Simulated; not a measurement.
# Rh2Cr3As3, a composed functional: a self-consistent calculation at fixed positions

Program: an electronic-structure code (development build), plane waves with its own PAW datasets. The cell is a crystal's, with a point defect. It was generated, and needn't be a real material.

## Input

Lengths are in Å, energies in eV and positions fractional. Keys for the starting density, mixing and convergence are left out.

```yaml
crystal:
  lattice:
    - [6.33026, 0.175125, -0.001863]
    - [-3.013467, 5.357122, -0.010134]
    - [-0.001085, -0.007442, 3.728514]
  atoms:
    - { symbol: Rh, position: [0.249305, 0.994836, 0.994006] }
    - { symbol: Rh, position: [0.013094, 0.26637, 0.000276] }
    - { symbol: Cr, position: [0.583527, 0.024546, 0.508716] }
    - { symbol: Cr, position: [0.411391, 0.386173, 0.473277] }
    - { symbol: Cr, position: [0.989039, 0.583737, 0.496723] }
    - { symbol: As, position: [0.000784, 0.003304, 0.489371] }
    - { symbol: As, position: [0.333102, 0.669594, 0.992214] }
    - { symbol: As, position: [0.676841, 0.343231, 0.984269] }
kpoints:
  mp_grid: { grid: [3, 4, 5], shift: [0.5, 0.0, 0.0] }
magnetization:
  spin_polarized: false
scf:
  occupations: { method: fermi_dirac }
  lower_state_search: "off"
hamiltonian:
  pseudopotentials: { kind: paw }
  xc: { exchange: r2scan, correlation: pbesol }
basis:
  ecutwfc: 500
```

## Result

- Free energy: -37614.2107 eV per cell, -4701.7763 eV per atom (its zero depends on the PAW datasets)
- Energy extrapolated to zero smearing: -37614.0175 eV per cell
- Valence electrons: 121
- k-points at the start of the run: 31
- Spin: not polarised

Electrons near each atom are the smooth valence density's integral over a sphere (radii in Å: Rh 1.40, Cr 1.40, As 1.40). The spheres may overlap, only waves up to 11 Å⁻¹ are summed, and the values aren't ionic charges.

| Atom | Electrons |
|---|---|
| Rh 1 | 16.66 |
| Rh 2 | 16.66 |
| Cr 3 | 13.20 |
| Cr 4 | 13.20 |
| Cr 5 | 13.21 |
| As 6 | 14.54 |
| As 7 | 14.51 |
| As 8 | 14.52 |

Long-wave Fourier components of the smooth valence density, as its integral over the cell times exp(-iG·r), in electrons:

| h k l | d, Å | Re | Im |
|---|---|---|---|
| 1 0 0 | 5.603 | 6.74 | -15.1 |
| 0 1 0 | 5.438 | 4.97 | -17.5 |
| 1 -1 0 | 5.339 | -10.3 | -4.26 |
| 0 0 1 | 3.728 | 4.71 | -0.03 |
| 1 1 0 | 3.223 | 16.1 | -4.44 |
| 2 -1 0 | 3.162 | 10.2 | -6.06 |
| 1 0 -1 | 3.107 | -0.97 | -11.4 |
| 1 0 1 | 3.101 | -3.34 | -12.7 |
| 0 1 -1 | 3.081 | -4.54 | -7.78 |
| 1 -2 0 | 3.072 | 7.79 | 6.85 |
| 0 1 1 | 3.069 | -5.59 | -6.09 |
| 1 -1 1 | 3.059 | -13.2 | -0.17 |
| 1 -1 -1 | 3.055 | -13.9 | 6.58 |
| 2 0 0 | 2.802 | 16.0 | 0.35 |

This state isn't known to be the ground state.
